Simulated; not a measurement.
# CuCa15O16, PBE +U: a self-consistent calculation at fixed positions

Program: an electronic-structure code (development build), plane waves with its own PAW datasets. The cell is a crystal's, with a point defect. It was generated, and needn't be a real material.

## Input

Lengths are in Å, energies in eV and positions fractional. Keys for the starting density, mixing and convergence are left out.

```yaml
crystal:
  lattice:
    - [-4.88187749, 4.88187749, 4.88187749]
    - [4.88187749, -4.88187749, 4.88187749]
    - [4.88187749, 4.88187749, -4.88187749]
  atoms:
    - { symbol: Cu, position: [0.0, 0.0, 0.0], spin: 1.0 }
    - { symbol: Ca, position: [0.0, 0.25, 0.75] }
    - { symbol: Ca, position: [0.0, 0.5, 0.5] }
    - { symbol: Ca, position: [0.0, 0.75, 0.25] }
    - { symbol: Ca, position: [0.25, 0.0, 0.75] }
    - { symbol: Ca, position: [0.25, 0.25, 0.5] }
    - { symbol: Ca, position: [0.25, 0.5, 0.25] }
    - { symbol: Ca, position: [0.25, 0.75, 0.0] }
    - { symbol: Ca, position: [0.5, 0.0, 0.5] }
    - { symbol: Ca, position: [0.5, 0.25, 0.25] }
    - { symbol: Ca, position: [0.5, 0.5, 0.0] }
    - { symbol: Ca, position: [0.5, 0.75, 0.75] }
    - { symbol: Ca, position: [0.75, 0.0, 0.25] }
    - { symbol: Ca, position: [0.75, 0.25, 0.0] }
    - { symbol: Ca, position: [0.75, 0.5, 0.75] }
    - { symbol: Ca, position: [0.75, 0.75, 0.5] }
    - { symbol: O, position: [0.5, 0.5, 0.5] }
    - { symbol: O, position: [0.5, 0.75, 0.25] }
    - { symbol: O, position: [0.5, 0.0, 0.0] }
    - { symbol: O, position: [0.5, 0.25, 0.75] }
    - { symbol: O, position: [0.75, 0.5, 0.25] }
    - { symbol: O, position: [0.738928012, 0.738928012, 0.0] }
    - { symbol: O, position: [0.738928012, 0.0, 0.738928012] }
    - { symbol: O, position: [0.75, 0.25, 0.5] }
    - { symbol: O, position: [0.0, 0.5, 0.0] }
    - { symbol: O, position: [0.0, 0.738928012, 0.738928012] }
    - { symbol: O, position: [0.0, 0.0, 0.5] }
    - { symbol: O, position: [0.0, 0.261071988, 0.261071988] }
    - { symbol: O, position: [0.25, 0.5, 0.75] }
    - { symbol: O, position: [0.25, 0.75, 0.5] }
    - { symbol: O, position: [0.261071988, 0.0, 0.261071988] }
    - { symbol: O, position: [0.261071988, 0.261071988, 0.0] }
kpoints:
  mp_grid: { grid: [3, 3, 3], shift: [0.5, 0.5, 0.5] }
magnetization:
  spin_polarized: true
scf:
  occupations: { method: fermi_dirac, width: 0.0694 }
hamiltonian:
  pseudopotentials: { kind: paw }
  xc: pbe
  hubbard:
    projectors: all-electron-ortho-atomic
    sites: [{ species: Cu, l: d, u_eff: 3.21 }]
basis:
  ecutwfc: 420
```

## Result

- Free energy: -43004.8716 eV per cell, -1343.9022 eV per atom (its zero depends on the PAW datasets)
- Energy extrapolated to zero smearing: -43004.8296 eV per cell
- Valence electrons: 265
- k-points at the start of the run: 4
- Spin: collinear

Electrons near each atom are the smooth valence density's integral over a sphere (radii in Å: Cu 1.40, Ca 1.40, O 0.95). The spheres may overlap, only waves up to 11 Å⁻¹ are summed, and the values aren't ionic charges. The spin moments are the program's own, from other spheres that don't overlap.

| Atom | Electrons | Spin moment, μB |
|---|---|---|
| Cu 1 | 17.92 | 0.29 |
| Ca 2 | 8.58 | 0.00 |
| Ca 3 | 8.65 | 0.00 |
| Ca 4 | 8.58 | 0.00 |
| Ca 5 | 8.58 | 0.00 |
| Ca 6 | 8.58 | 0.00 |
| Ca 7 | 8.58 | 0.00 |
| Ca 8 | 8.58 | 0.00 |
| Ca 9 | 8.65 | 0.00 |
| Ca 10 | 8.58 | 0.00 |
| Ca 11 | 8.65 | 0.00 |
| Ca 12 | 8.58 | 0.00 |
| Ca 13 | 8.58 | 0.00 |
| Ca 14 | 8.58 | 0.00 |
| Ca 15 | 8.58 | 0.00 |
| Ca 16 | 8.58 | 0.00 |
| O 17 | 5.64 | 0.00 |
| O 18 | 5.64 | 0.01 |
| O 19 | 5.64 | 0.00 |
| O 20 | 5.64 | 0.01 |
| O 21 | 5.64 | 0.01 |
| O 22 | 5.60 | 0.10 |
| O 23 | 5.60 | 0.10 |
| O 24 | 5.64 | 0.01 |
| O 25 | 5.64 | 0.00 |
| O 26 | 5.60 | 0.10 |
| O 27 | 5.64 | 0.00 |
| O 28 | 5.60 | 0.10 |
| O 29 | 5.64 | 0.01 |
| O 30 | 5.64 | 0.01 |
| O 31 | 5.60 | 0.10 |
| O 32 | 5.60 | 0.10 |

Eigenvalues of the Hubbard occupation matrices (spin up; spin down):

- Cu 1 3d: 1.00 1.00 1.00 1.00 1.00; 0.87 0.87 1.00 1.00 1.00

Long-wave Fourier components of the smooth valence density, as its integral over the cell times exp(-iG·r), in electrons:

| h k l | d, Å | Re | Im |
|---|---|---|---|
| 0 0 1 | 6.904 | 7.55 | 0.00 |
| 0 1 0 | 6.904 | 7.55 | 0.00 |
| 0 1 -1 | 6.904 | 7.55 | 0.00 |
| 1 0 0 | 6.904 | 7.55 | 0.00 |
| 1 0 -1 | 6.904 | 7.55 | 0.00 |
| 1 -1 0 | 6.904 | 7.55 | 0.00 |
| 1 1 -1 | 4.882 | 9.32 | 0.00 |
| 1 -1 1 | 4.882 | 9.32 | 0.00 |
| 1 -1 -1 | 4.882 | 9.32 | 0.00 |
| 0 1 1 | 3.986 | 7.86 | 0.00 |
| 0 1 -2 | 3.986 | 7.86 | 0.00 |
| 0 2 -1 | 3.986 | 7.86 | 0.00 |
| 1 0 1 | 3.986 | 7.86 | 0.00 |
| 1 0 -2 | 3.986 | 7.86 | 0.00 |

This state isn't known to be the ground state.
